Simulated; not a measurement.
# YbSb, ωPBEh: a self-consistent calculation at fixed positions

Program: an electronic-structure code (development build), plane waves with its own PAW datasets. The cell is a known structure type with other elements put in, then strained and with its atoms displaced. It was generated, and needn't be a real material.

## Input

Lengths are in Å, energies in eV and positions fractional. Keys for the starting density, mixing and convergence are left out.

```yaml
crystal:
  lattice:
    - [0.00082, 2.919871, 2.936275]
    - [3.014783, -0.018538, 2.955633]
    - [2.989443, 2.913889, 0.006802]
  atoms:
    - { symbol: Yb, position: [0.033435, 0.961054, 0.992386] }
    - { symbol: Sb, position: [0.500437, 0.541575, 0.473565] }
kpoints:
  mp_grid: { grid: [3, 3, 3], shift: [0, 0, 0] }
magnetization:
  spin_polarized: false
scf:
  occupations: { method: fermi_dirac }
hamiltonian:
  pseudopotentials: { kind: paw }
  xc: wpbeh
basis:
  ecutwfc: 420
```

## Result

The hybrid ran on the mesh above. Its free energy and density were then corrected to a 5×5×5 mesh, by adding the change that a PBE run showed between the two meshes.

- Free energy: -20271.3252 eV per cell, -10135.6626 eV per atom (its zero depends on the PAW datasets)
- Valence electrons: 39
- k-points at the start of the run: 14
- Spin: not polarised

Electrons near each atom are the smooth valence density's integral over a sphere (radii in Å: Yb 1.40, Sb 1.40). The spheres may overlap, only waves up to 11 Å⁻¹ are summed, and the values aren't ionic charges.

| Atom | Electrons |
|---|---|
| Yb 1 | 22.26 |
| Sb 2 | 13.38 |

Long-wave Fourier components of the smooth valence density, as its integral over the cell times exp(-iG·r), in electrons:

| h k l | d, Å | Re | Im |
|---|---|---|---|
| 0 1 0 | 3.438 | 7.63 | 6.89 |
| 1 1 1 | 3.409 | 7.80 | 2.42 |
| 1 0 0 | 3.408 | 7.42 | -3.66 |
| 0 0 1 | 3.399 | 7.91 | -0.79 |
| 0 1 1 | 3.002 | 24.7 | 3.91 |
| 1 1 0 | 2.942 | 24.7 | -1.72 |
| 1 0 1 | 2.926 | 24.6 | -1.21 |
| 1 2 1 | 2.111 | 17.8 | 1.88 |
| 1 -1 0 | 2.104 | 17.3 | -3.95 |
| 1 0 -1 | 2.092 | 18.2 | -4.23 |
| 1 1 2 | 2.087 | 18.5 | 2.04 |
| 0 1 -1 | 2.079 | 17.7 | -0.10 |
| 2 1 1 | 2.070 | 18.3 | -2.18 |
| 0 2 1 | 1.812 | 4.38 | 7.28 |

This state isn't known to be the ground state.
